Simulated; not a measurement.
# Co6MgP4, a composed functional: a self-consistent calculation at fixed positions

Program: an electronic-structure code (development build), plane waves with its own PAW datasets. The cell is strained, with displaced atoms. It was generated, and needn't be a real material.

## Input

Lengths are in Å, energies in eV and positions fractional. Keys for the starting density, mixing and convergence are left out.

```yaml
crystal:
  lattice:
    - [3.305765, 5.721998, -0.057932]
    - [-3.365955, 5.756749, 0.009242]
    - [-0.034354, -0.014377, 3.329359]
  atoms:
    - { symbol: Co, position: [0.521784, 0.92387, 0.915533] }
    - { symbol: Co, position: [0.93487, 0.525513, 0.876053] }
    - { symbol: Co, position: [0.549092, 0.515722, 0.04534] }
    - { symbol: Co, position: [0.146424, 0.612079, 0.481762] }
    - { symbol: Co, position: [0.603242, 0.193913, 0.480077] }
    - { symbol: Co, position: [0.1981, 0.188493, 0.539847] }
    - { symbol: Mg, position: [0.983398, 0.033898, 0.978281] }
    - { symbol: P, position: [0.816256, 0.361392, 0.496521] }
    - { symbol: P, position: [0.358265, 0.81902, 0.493081] }
    - { symbol: P, position: [0.832116, 0.815069, 0.567686] }
    - { symbol: P, position: [0.320132, 0.324555, 0.012385] }
kpoints:
  mp_grid: { grid: [3, 3, 5], shift: [0.5, 0.5, 0.0] }
magnetization:
  spin_polarized: false
scf:
  occupations: { method: fermi_dirac }
  lower_state_search: "off"
hamiltonian:
  pseudopotentials: { kind: paw }
  xc: { exchange: r2scan, correlation: pbesol }
basis:
  ecutwfc: 500
```

## Result

- Free energy: -35791.5918 eV per cell, -3253.7811 eV per atom (its zero depends on the PAW datasets)
- Energy extrapolated to zero smearing: -35791.4888 eV per cell
- Valence electrons: 132
- k-points at the start of the run: 23
- Spin: not polarised

Electrons near each atom are the smooth valence density's integral over a sphere (radii in Å: Co 1.39, Mg 1.40, P 1.39). The spheres may overlap, only waves up to 11 Å⁻¹ are summed, and the values aren't ionic charges.

| Atom | Electrons |
|---|---|
| Co 1 | 17.37 |
| Co 2 | 17.83 |
| Co 3 | 17.16 |
| Co 4 | 17.62 |
| Co 5 | 17.34 |
| Co 6 | 17.66 |
| Mg 7 | 9.25 |
| P 8 | 5.62 |
| P 9 | 5.25 |
| P 10 | 6.17 |
| P 11 | 5.47 |

Long-wave Fourier components of the smooth valence density, as its integral over the cell times exp(-iG·r), in electrons:

| h k l | d, Å | Re | Im |
|---|---|---|---|
| 0 1 0 | 5.794 | -10.1 | -8.98 |
| 1 0 0 | 5.741 | -5.72 | -3.32 |
| 1 1 0 | 5.739 | -14.3 | 3.25 |
| 1 -1 0 | 3.335 | -12.9 | -5.43 |
| 1 2 0 | 3.334 | -8.08 | -6.90 |
| 0 0 1 | 3.329 | -2.63 | 14.2 |
| 2 1 0 | 3.304 | -11.4 | 10.5 |
| 1 0 -1 | 2.908 | -8.38 | 12.1 |
| 0 1 1 | 2.903 | -6.96 | 21.2 |
| 0 2 0 | 2.897 | 17.6 | -22.8 |
| 1 1 -1 | 2.890 | -4.97 | -4.35 |
| 2 0 0 | 2.870 | 24.2 | -26.1 |
| 0 1 -1 | 2.870 | -2.57 | 14.2 |
| 2 2 0 | 2.869 | 12.0 | 18.0 |

This state isn't known to be the ground state.
